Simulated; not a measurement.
# KTe2LaO6Bi2, r2SCAN: a self-consistent calculation at fixed positions

Program: an electronic-structure code (development build), plane waves with its own PAW datasets. The cell is a stack of two films. It was generated, and needn't be a real material.

## Input

Lengths are in Å, energies in eV and positions fractional. Keys for the starting density, mixing and convergence are left out.

```yaml
crystal:
  lattice:
    - [4.527619, 0.038533, 0.020543]
    - [2.297178, 3.784503, 0.015147]
    - [0.074026, 0.020284, 16.095623]
  atoms:
    - { symbol: K, position: [0.034669, 0.406398, 0.386743] }
    - { symbol: Te, position: [0.797865, 0.026423, 0.559647] }
    - { symbol: Te, position: [0.372429, 0.800698, 0.206799] }
    - { symbol: La, position: [0.724707, 0.131923, 0.062373] }
    - { symbol: O, position: [0.413037, 0.98851, 0.737559] }
    - { symbol: O, position: [0.72306, 0.410616, 0.920135] }
    - { symbol: O, position: [0.741958, 0.345012, 0.652784] }
    - { symbol: O, position: [0.041496, 0.679938, 0.83033] }
    - { symbol: Bi, position: [0.081693, 0.686868, 0.697957] }
    - { symbol: Bi, position: [0.510765, 0.946441, 0.859921] }
    - { symbol: O, position: [0.752479, 0.341726, 0.769126] }
    - { symbol: O, position: [0.074292, 0.645085, 0.972956] }
kpoints:
  mp_grid: { grid: [5, 5, 2], shift: [0.0, 0.0, 0.5] }
magnetization:
  spin_polarized: false
scf:
  occupations: { method: gaussian, width: 0.0176 }
  lower_state_search: "off"
hamiltonian:
  pseudopotentials: { kind: paw }
  xc: r2scan
basis:
  ecutwfc: 500
```

## Result

- Free energy: -50020.9457 eV per cell, -4168.4121 eV per atom (its zero depends on the PAW datasets)
- Energy extrapolated to zero smearing: -50020.9445 eV per cell
- Valence electrons: 118
- k-points at the start of the run: 25
- Spin: not polarised

Electrons near each atom are the smooth valence density's integral over a sphere (radii in Å: K 1.40, Te 1.40, La 1.40, O 0.95, Bi 1.40). The spheres may overlap, only waves up to 11 Å⁻¹ are summed, and the values aren't ionic charges.

| Atom | Electrons |
|---|---|
| K 1 | 7.79 |
| Te 2 | 14.29 |
| Te 3 | 14.10 |
| La 4 | 8.07 |
| O 5 | 5.64 |
| O 6 | 5.44 |
| O 7 | 5.58 |
| O 8 | 5.63 |
| Bi 9 | 12.62 |
| Bi 10 | 12.80 |
| O 11 | 5.37 |
| O 12 | 5.44 |

Long-wave Fourier components of the smooth valence density, as its integral over the cell times exp(-iG·r), in electrons:

| h k l | d, Å | Re | Im |
|---|---|---|---|
| 0 0 1 | 16.095 | 8.24 | 31.8 |
| 0 0 2 | 8.047 | -15.3 | -4.38 |
| 0 0 3 | 5.365 | -5.11 | 6.46 |
| 0 0 4 | 4.024 | -0.85 | 6.49 |
| 1 1 0 | 3.910 | 5.76 | 7.23 |
| 1 0 0 | 3.850 | 3.35 | 11.2 |
| 1 1 1 | 3.807 | -17.8 | -8.32 |
| 1 1 -1 | 3.791 | 13.5 | -2.48 |
| 0 1 0 | 3.765 | 8.55 | 11.5 |
| 1 0 1 | 3.750 | -26.0 | 1.24 |
| 1 0 -1 | 3.739 | 1.15 | -10.6 |
| 0 1 1 | 3.668 | -1.88 | 9.57 |
| 0 1 -1 | 3.664 | -2.49 | 6.53 |
| 1 1 2 | 3.529 | 11.1 | -5.82 |

This state isn't known to be the ground state.
